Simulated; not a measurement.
# Ba2CaCuPt6, r2SCAN: a self-consistent calculation at fixed positions

Program: an electronic-structure code (development build), plane waves with its own PAW datasets. The cell is a known structure type with other elements put in, at an estimated volume. It was generated, and needn't be a real material.

## Input

Lengths are in Å, energies in eV and positions fractional. Keys for the starting density, mixing and convergence are left out.

```yaml
crystal:
  lattice:
    - [0.0, 4.414874, 4.414874]
    - [4.414874, 0.0, 4.414874]
    - [4.414874, 4.414874, 0.0]
  atoms:
    - { symbol: Ba, position: [0.25, 0.25, 0.25] }
    - { symbol: Ba, position: [0.75, 0.75, 0.75] }
    - { symbol: Ca, position: [0.0, 0.0, 0.0] }
    - { symbol: Cu, position: [0.5, 0.5, 0.5] }
    - { symbol: Pt, position: [0.731, 0.269, 0.269] }
    - { symbol: Pt, position: [0.269, 0.731, 0.269] }
    - { symbol: Pt, position: [0.269, 0.731, 0.731] }
    - { symbol: Pt, position: [0.731, 0.269, 0.731] }
    - { symbol: Pt, position: [0.269, 0.269, 0.731] }
    - { symbol: Pt, position: [0.731, 0.731, 0.269] }
kpoints:
  mp_grid: { grid: [4, 4, 4], shift: [0.0, 0.0, 0.0] }
magnetization:
  spin_polarized: false
scf:
  occupations: { method: fermi_dirac }
  lower_state_search: "off"
hamiltonian:
  pseudopotentials: { kind: paw }
  xc: r2scan
basis:
  ecutwfc: 500
```

## Result

- Free energy: -95591.7701 eV per cell, -9559.1770 eV per atom (its zero depends on the PAW datasets)
- Energy extrapolated to zero smearing: -95591.6884 eV per cell
- Valence electrons: 157
- k-points at the start of the run: 8
- Spin: not polarised

Electrons near each atom are the smooth valence density's integral over a sphere (radii in Å: Ba 1.40, Ca 1.40, Cu 1.40, Pt 1.40). The spheres may overlap, only waves up to 11 Å⁻¹ are summed, and the values aren't ionic charges.

| Atom | Electrons |
|---|---|
| Ba 1 | 7.57 |
| Ba 2 | 7.57 |
| Ca 3 | 10.00 |
| Cu 4 | 23.08 |
| Pt 5 | 17.50 |
| Pt 6 | 17.50 |
| Pt 7 | 17.50 |
| Pt 8 | 17.50 |
| Pt 9 | 17.50 |
| Pt 10 | 17.50 |

Long-wave Fourier components of the smooth valence density, as its integral over the cell times exp(-iG·r), in electrons:

| h k l | d, Å | Re | Im |
|---|---|---|---|
| 0 0 1 | 5.098 | -19.9 | 0.00 |
| 0 1 0 | 5.098 | -19.9 | 0.00 |
| 1 0 0 | 5.098 | -19.9 | 0.00 |
| 1 1 1 | 5.098 | -19.9 | 0.00 |
| 0 1 1 | 4.415 | 41.4 | 0.00 |
| 1 0 1 | 4.415 | 41.4 | 0.00 |
| 1 1 0 | 4.415 | 41.4 | 0.00 |
| 0 1 -1 | 3.122 | 6.64 | 0.00 |
| 1 0 -1 | 3.122 | 6.64 | 0.00 |
| 1 1 2 | 3.122 | 6.64 | 0.00 |
| 1 2 1 | 3.122 | 6.64 | 0.00 |
| 1 -1 0 | 3.122 | 6.64 | 0.00 |
| 2 1 1 | 3.122 | 6.64 | 0.00 |
| 0 1 2 | 2.662 | -6.49 | 0.00 |

This state isn't known to be the ground state.
